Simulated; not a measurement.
# F2Er2S2, PBE0: a self-consistent calculation at fixed positions

Program: an electronic-structure code (development build), plane waves with its own PAW datasets. The cell is a known structure type with other elements put in, at an estimated volume. It was generated, and needn't be a real material.

## Input

Lengths are in Å, energies in eV and positions fractional. Keys for the starting density, mixing and convergence are left out.

```yaml
crystal:
  lattice:
    - [3.877977, 0.0, 0.0]
    - [0.0, 3.877977, 0.0]
    - [0.0, 0.0, 6.690513]
  atoms:
    - { symbol: F, position: [0.75, 0.25, 0.0] }
    - { symbol: F, position: [0.25, 0.75, 0.0] }
    - { symbol: Er, position: [0.25, 0.25, 0.2305], spin: 3.0 }
    - { symbol: Er, position: [0.75, 0.75, 0.7695], spin: 3.0 }
    - { symbol: S, position: [0.25, 0.25, 0.648] }
    - { symbol: S, position: [0.75, 0.75, 0.352] }
kpoints:
  mp_grid: { grid: [5, 5, 3], shift: [0, 0, 0] }
magnetization:
  spin_polarized: true
scf:
  occupations: { method: fermi_dirac }
hamiltonian:
  pseudopotentials: { kind: paw }
  xc: pbe0
basis:
  ecutwfc: 420
```

## Result

- Free energy: -27605.6042 eV per cell, -4600.9340 eV per atom (its zero depends on the PAW datasets)
- Energy extrapolated to zero smearing: -27605.6042 eV per cell
- Valence electrons: 70
- k-points at the start of the run: 12
- Spin: collinear
- Total spin moment of the cell: about 6.0 μB

Electrons near each atom are the smooth valence density's integral over a sphere (radii in Å: F 0.96, Er 1.40, S 1.32). The spheres may overlap, only waves up to 11 Å⁻¹ are summed, and the values aren't ionic charges. The spin moments are the program's own, from other spheres that don't overlap.

| Atom | Electrons | Spin moment, μB |
|---|---|---|
| F 1 | 6.76 | 0.00 |
| F 2 | 6.76 | 0.00 |
| Er 3 | 19.61 | 2.99 |
| Er 4 | 19.61 | 2.99 |
| S 5 | 5.46 | -0.01 |
| S 6 | 5.46 | -0.01 |

Long-wave Fourier components of the smooth valence density, as its integral over the cell times exp(-iG·r), in electrons:

| h k l | d, Å | Re | Im |
|---|---|---|---|
| 0 0 1 | 6.691 | 11.9 | 0.00 |
| 0 1 1 | 3.355 | -25.2 | 0.00 |
| 0 1 -1 | 3.355 | 25.2 | 0.00 |
| 1 0 1 | 3.355 | -25.2 | 0.01 |
| 1 0 -1 | 3.355 | 25.2 | -0.01 |
| 0 0 2 | 3.345 | -19.9 | 0.00 |
| 1 1 0 | 2.742 | -21.0 | 0.02 |
| 1 -1 0 | 2.742 | 21.0 | -0.01 |
| 1 1 1 | 2.537 | 9.11 | 0.00 |
| 1 1 -1 | 2.537 | 9.12 | 0.00 |
| 1 -1 1 | 2.537 | -9.13 | 0.00 |
| 1 -1 -1 | 2.537 | -9.11 | 0.00 |
| 0 1 2 | 2.533 | -9.72 | 0.00 |
| 0 1 -2 | 2.533 | 9.71 | 0.00 |

This state isn't known to be the ground state. A hybrid can settle in a wrong state on a partly filled d or f shell, so these values are doubtful.
